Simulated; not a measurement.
# Cu2Ag2S2, r2SCAN: a self-consistent calculation at fixed positions

Program: an electronic-structure code (development build), plane waves with its own PAW datasets. The cell matches entry 9011275 of the Crystallography Open Database, at 1.023 times its volume per atom.

## Input

Lengths are in Å, energies in eV and positions fractional. Keys for the starting density, mixing and convergence are left out.

```yaml
crystal:
  lattice:
    - [2.04518821, 3.33407499, 0.0]
    - [2.04518821, -3.33407499, 0.0]
    - [0.0, 0.0, -8.02858559]
  atoms:
    - { symbol: Cu, position: [0.4328, 0.5672, 0.7514] }
    - { symbol: Cu, position: [0.5672, 0.4328, 0.2514] }
    - { symbol: Ag, position: [0.995, 0.005, 0.5] }
    - { symbol: Ag, position: [0.005, 0.995, 0.0] }
    - { symbol: S, position: [0.7859, 0.2141, 0.7516] }
    - { symbol: S, position: [0.2141, 0.7859, 0.2516] }
kpoints:
  mp_grid: { grid: [5, 5, 3], shift: [0.5, 0.5, 0.5] }
magnetization:
  spin_polarized: true
scf:
  occupations: { method: cold, width: 0.0511 }
hamiltonian:
  pseudopotentials: { kind: paw }
  xc: r2scan
basis:
  ecutwfc: 500
```

## Result

- Free energy: -30283.0177 eV per cell, -5047.1696 eV per atom (its zero depends on the PAW datasets)
- Energy extrapolated to zero smearing: -30283.0177 eV per cell
- Valence electrons: 88
- k-points at the start of the run: 18
- Spin: collinear, with every site's spin moment under 0.01 μB

Electrons near each atom are the smooth valence density's integral over a sphere (radii in Å: Cu 1.40, Ag 1.40, S 1.32). The spheres may overlap, only waves up to 11 Å⁻¹ are summed, and the values aren't ionic charges.

| Atom | Electrons |
|---|---|
| Cu 1 | 18.67 |
| Cu 2 | 18.67 |
| Ag 3 | 18.03 |
| Ag 4 | 18.03 |
| S 5 | 5.53 |
| S 6 | 5.53 |

Long-wave Fourier components of the smooth valence density, as the integral over the cell of the density times exp(-iG·r), in electrons:

| h k l | d, Å | Re | Im |
|---|---|---|---|
| 0 0 2 | 4.014 | -10.2 | 0.72 |
| 0 1 0 | 3.487 | 1.02 | 0.00 |
| 1 0 0 | 3.487 | 1.02 | 0.00 |
| 1 -1 0 | 3.334 | 41.7 | 0.00 |
| 0 1 1 | 3.198 | -6.65 | 0.88 |
| 0 1 -1 | 3.198 | 6.65 | 0.88 |
| 1 0 1 | 3.198 | 6.65 | -0.88 |
| 1 0 -1 | 3.198 | -6.65 | -0.88 |
| 1 -1 1 | 3.079 | -24.4 | -1.40 |
| 1 -1 -1 | 3.079 | 24.4 | -1.40 |
| 0 1 2 | 2.632 | 46.9 | -0.42 |
| 0 1 -2 | 2.632 | 46.9 | 0.42 |
| 1 0 2 | 2.632 | 46.9 | -0.42 |
| 1 0 -2 | 2.632 | 46.9 | 0.42 |

This state isn't known to be the ground state.
